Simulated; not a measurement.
# Y2Ga2, HSE06: a self-consistent calculation at fixed positions

Program: an electronic-structure code (development build), plane waves with its own PAW datasets. The cell is strained, with displaced atoms. It was generated, and needn't be a real material.

## Input

Lengths are in Å, energies in eV and positions fractional. Keys for the starting density, mixing and convergence are left out.

```yaml
crystal:
  lattice:
    - [4.271152, 0.010646, 0.013842]
    - [2.122138, -5.326483, 0.018341]
    - [-0.013105, 0.008566, -4.023504]
  atoms:
    - { symbol: "Y", position: [0.113461, 0.809017, 0.759889] }
    - { symbol: "Y", position: [0.765557, 0.307412, 0.227956] }
    - { symbol: Ga, position: [0.430656, 0.184609, 0.74014] }
    - { symbol: Ga, position: [0.657043, 0.824188, 0.30137] }
kpoints:
  mp_grid: { grid: [3, 2, 3], shift: [0, 0, 0] }
magnetization:
  spin_polarized: false
scf:
  occupations: { method: fermi_dirac }
hamiltonian:
  pseudopotentials: { kind: paw }
  xc: hse06
basis:
  ecutwfc: 420
```

## Result

The hybrid ran on the mesh above. Its free energy and density were then corrected to a 5×4×5 mesh, by adding the change that a PBE run showed between the two meshes.

- Free energy: -15270.7296 eV per cell, -3817.6824 eV per atom (its zero depends on the PAW datasets)
- Valence electrons: 48
- k-points at the start of the run: 10
- Spin: not polarised

Electrons near each atom are the smooth valence density's integral over a sphere (radii in Å: Y 1.40, Ga 1.40). The spheres may overlap, only waves up to 11 Å⁻¹ are summed, and the values aren't ionic charges.

| Atom | Electrons |
|---|---|
| Y 1 | 8.92 |
| Y 2 | 8.89 |
| Ga 3 | 12.26 |
| Ga 4 | 12.25 |

Long-wave Fourier components of the smooth valence density, as its integral over the cell times exp(-iG·r), in electrons:

| h k l | d, Å | Re | Im |
|---|---|---|---|
| 0 1 0 | 5.332 | 9.82 | -0.28 |
| 0 0 1 | 4.023 | -2.63 | 0.62 |
| 1 0 0 | 3.972 | -9.32 | 6.74 |
| 1 1 0 | 3.958 | -5.89 | 5.89 |
| 0 1 -1 | 3.218 | -8.10 | -6.32 |
| 0 1 1 | 3.205 | 4.67 | 1.15 |
| 1 0 -1 | 2.833 | -16.3 | -1.43 |
| 1 1 -1 | 2.832 | 15.2 | -1.86 |
| 1 0 1 | 2.820 | 20.9 | -1.88 |
| 1 1 1 | 2.811 | -7.11 | 1.55 |
| 1 -1 0 | 2.739 | -1.57 | -6.72 |
| 1 2 0 | 2.725 | -4.14 | 1.63 |
| 0 2 0 | 2.666 | -17.6 | 6.63 |
| 1 -1 -1 | 2.265 | -17.9 | -0.75 |

This state isn't known to be the ground state.
